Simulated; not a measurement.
# Sb2Ho10Os4, PBE: a self-consistent calculation at fixed positions

Program: an electronic-structure code (development build), plane waves with its own PAW datasets. The cell is a known structure type with other elements put in, then strained and with its atoms displaced. It was generated, and needn't be a real material.

## Input

Lengths are in Å, energies in eV and positions fractional. Keys for the starting density, mixing and convergence are left out.

```yaml
crystal:
  lattice:
    - [0.034941, 7.64726, -0.14983]
    - [7.732728, 0.034941, 0.031754]
    - [3.856003, 3.972426, -6.816127]
  atoms:
    - { symbol: Sb, position: [0.264052, 0.267947, 0.485533] }
    - { symbol: Sb, position: [0.763533, 0.74867, 0.487448] }
    - { symbol: Ho, position: [0.797071, 0.323284, 0.694182] }
    - { symbol: Ho, position: [0.290464, 0.47482, 0.736631] }
    - { symbol: Ho, position: [0.480178, 0.989022, 0.726679] }
    - { symbol: Ho, position: [0.981108, 0.789907, 0.727926] }
    - { symbol: Ho, position: [0.72371, 0.536258, 0.265452] }
    - { symbol: Ho, position: [0.186789, 0.691793, 0.287515] }
    - { symbol: Ho, position: [0.012505, 0.200609, 0.288595] }
    - { symbol: Ho, position: [0.514007, 0.037211, 0.281272] }
    - { symbol: Os, position: [0.869582, 0.35702, 0.978921] }
    - { symbol: Os, position: [0.367009, 0.121865, 0.989753] }
    - { symbol: Os, position: [0.147169, 0.618131, 0.000615] }
    - { symbol: Os, position: [0.633569, 0.869795, 0.001924] }
    - { symbol: Ho, position: [0.009603, 0.994569, 0.012285] }
    - { symbol: Ho, position: [0.516694, 0.497281, 0.982917] }
kpoints:
  mp_grid: { grid: [3, 3, 3], shift: [0.5, 0.5, 0.5] }
magnetization:
  spin_polarized: false
scf:
  occupations: { method: fermi_dirac }
  lower_state_search: "off"
hamiltonian:
  pseudopotentials: { kind: paw }
  xc: pbe
basis:
  ecutwfc: 420
```

## Result

- Free energy: -171682.4719 eV per cell, -10730.1545 eV per atom (its zero depends on the PAW datasets)
- Energy extrapolated to zero smearing: -171679.2748 eV per cell
- Valence electrons: 304
- k-points at the start of the run: 14
- Spin: not polarised

Electrons near each atom are the smooth valence density's integral over a sphere (radii in Å: Sb 1.40, Ho 1.40, Os 1.40). The spheres may overlap, only waves up to 11 Å⁻¹ are summed, and the values aren't ionic charges.

| Atom | Electrons |
|---|---|
| Sb 1 | 13.23 |
| Sb 2 | 13.30 |
| Ho 3 | 19.05 |
| Ho 4 | 19.10 |
| Ho 5 | 19.07 |
| Ho 6 | 19.02 |
| Ho 7 | 19.04 |
| Ho 8 | 19.05 |
| Ho 9 | 18.99 |
| Ho 10 | 19.01 |
| Os 11 | 14.83 |
| Os 12 | 14.88 |
| Os 13 | 14.85 |
| Os 14 | 14.74 |
| Ho 15 | 19.10 |
| Ho 16 | 19.07 |

Long-wave Fourier components of the smooth valence density, as its integral over the cell times exp(-iG·r), in electrons:

| h k l | d, Å | Re | Im |
|---|---|---|---|
| 1 0 1 | 6.766 | -2.19 | -8.62 |
| 0 0 1 | 6.753 | 40.4 | 0.83 |
| 0 1 0 | 6.735 | -5.57 | -1.35 |
| 0 1 1 | 6.686 | 3.11 | -2.49 |
| 1 0 0 | 6.543 | 4.24 | 0.97 |
| 1 1 1 | 5.461 | -1.40 | -0.99 |
| 1 -1 0 | 5.410 | -8.23 | -8.67 |
| 1 -1 1 | 4.293 | 0.48 | -1.71 |
| 1 1 2 | 4.293 | -1.24 | -10.3 |
| 1 1 0 | 4.202 | -12.0 | 3.10 |
| 1 -1 -1 | 4.155 | -1.83 | 3.02 |
| 1 0 2 | 3.947 | 7.08 | -2.26 |
| 0 1 -1 | 3.905 | 0.37 | 7.73 |
| 0 1 2 | 3.876 | 3.10 | -5.30 |

This state isn't known to be the ground state.
